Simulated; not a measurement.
# Os2O6Ca2, PBE +U: a self-consistent calculation at fixed positions

Program: an electronic-structure code (development build), plane waves with its own PAW datasets. The cell is a known structure type with other elements put in, at an estimated volume. It was generated, and needn't be a real material.

## Input

Lengths are in Å, energies in eV and positions fractional. Keys for the starting density, mixing and convergence are left out.

```yaml
crystal:
  lattice:
    - [3.92950071, 0.0, 0.0]
    - [0.0, 3.92950071, 0.0]
    - [0.0, 0.0, 7.85900143]
  atoms:
    - { symbol: Os, position: [0.0, 0.0, 0.0], spin: 4.0 }
    - { symbol: Os, position: [0.0, 0.0, 0.5], spin: 4.0 }
    - { symbol: O, position: [0.5, 0.0, 0.0] }
    - { symbol: O, position: [0.5, 0.0, 0.5] }
    - { symbol: O, position: [0.0, 0.5, 0.0] }
    - { symbol: O, position: [0.0, 0.5, 0.5] }
    - { symbol: O, position: [0.0, 0.0, 0.25] }
    - { symbol: O, position: [0.0, 0.0, 0.75] }
    - { symbol: Ca, position: [0.5, 0.5, 0.25] }
    - { symbol: Ca, position: [0.5, 0.5, 0.75] }
kpoints:
  mp_grid: { grid: [5, 5, 3], shift: [0.5, 0.5, 0.5] }
magnetization:
  spin_polarized: true
scf:
  occupations: { method: fermi_dirac }
  lower_state_search: "off"
hamiltonian:
  pseudopotentials: { kind: paw }
  xc: pbe
  hubbard:
    projectors: all-electron-ortho-atomic
    sites: [{ species: Os, l: d, u_eff: 1.9 }]
basis:
  ecutwfc: 420
```

## Result

- Free energy: -29804.8647 eV per cell, -2980.4865 eV per atom (its zero depends on the PAW datasets)
- Energy extrapolated to zero smearing: -29804.7981 eV per cell
- Valence electrons: 88
- k-points at the start of the run: 12
- Spin: collinear
- Total spin moment of the cell: about 3.0 μB

Electrons near each atom are the smooth valence density's integral over a sphere (radii in Å: Os 1.40, O 0.95, Ca 1.40). The spheres may overlap, only waves up to 11 Å⁻¹ are summed, and the values aren't ionic charges. The spin moments are the program's own, from other spheres that don't overlap.

| Atom | Electrons | Spin moment, μB |
|---|---|---|
| Os 1 | 15.61 | 0.68 |
| Os 2 | 15.61 | 0.68 |
| O 3 | 5.77 | 0.12 |
| O 4 | 5.77 | 0.12 |
| O 5 | 5.77 | 0.12 |
| O 6 | 5.77 | 0.12 |
| O 7 | 5.77 | 0.14 |
| O 8 | 5.77 | 0.14 |
| Ca 9 | 8.31 | 0.01 |
| Ca 10 | 8.31 | 0.01 |

Long-wave Fourier components of the smooth valence density, as the integral over the cell of the density times exp(-iG·r), in electrons:

| h k l | d, Å | Re | Im |
|---|---|---|---|
| 0 0 2 | 3.929 | 19.0 | 0.00 |
| 0 1 0 | 3.929 | 19.0 | 0.00 |
| 1 0 0 | 3.929 | 19.0 | 0.00 |
| 0 1 2 | 2.779 | 18.4 | 0.00 |
| 0 1 -2 | 2.779 | 18.4 | 0.00 |
| 1 0 2 | 2.779 | 18.4 | 0.00 |
| 1 0 -2 | 2.779 | 18.4 | 0.00 |
| 1 1 0 | 2.779 | 18.4 | 0.00 |
| 1 -1 0 | 2.779 | 18.4 | 0.00 |
| 1 1 2 | 2.269 | -16.9 | 0.00 |
| 1 1 -2 | 2.269 | -16.9 | 0.00 |
| 1 -1 2 | 2.269 | -16.9 | 0.00 |
| 1 -1 -2 | 2.269 | -16.9 | 0.00 |
| 0 0 4 | 1.965 | 34.4 | 0.00 |

This state isn't known to be the ground state.
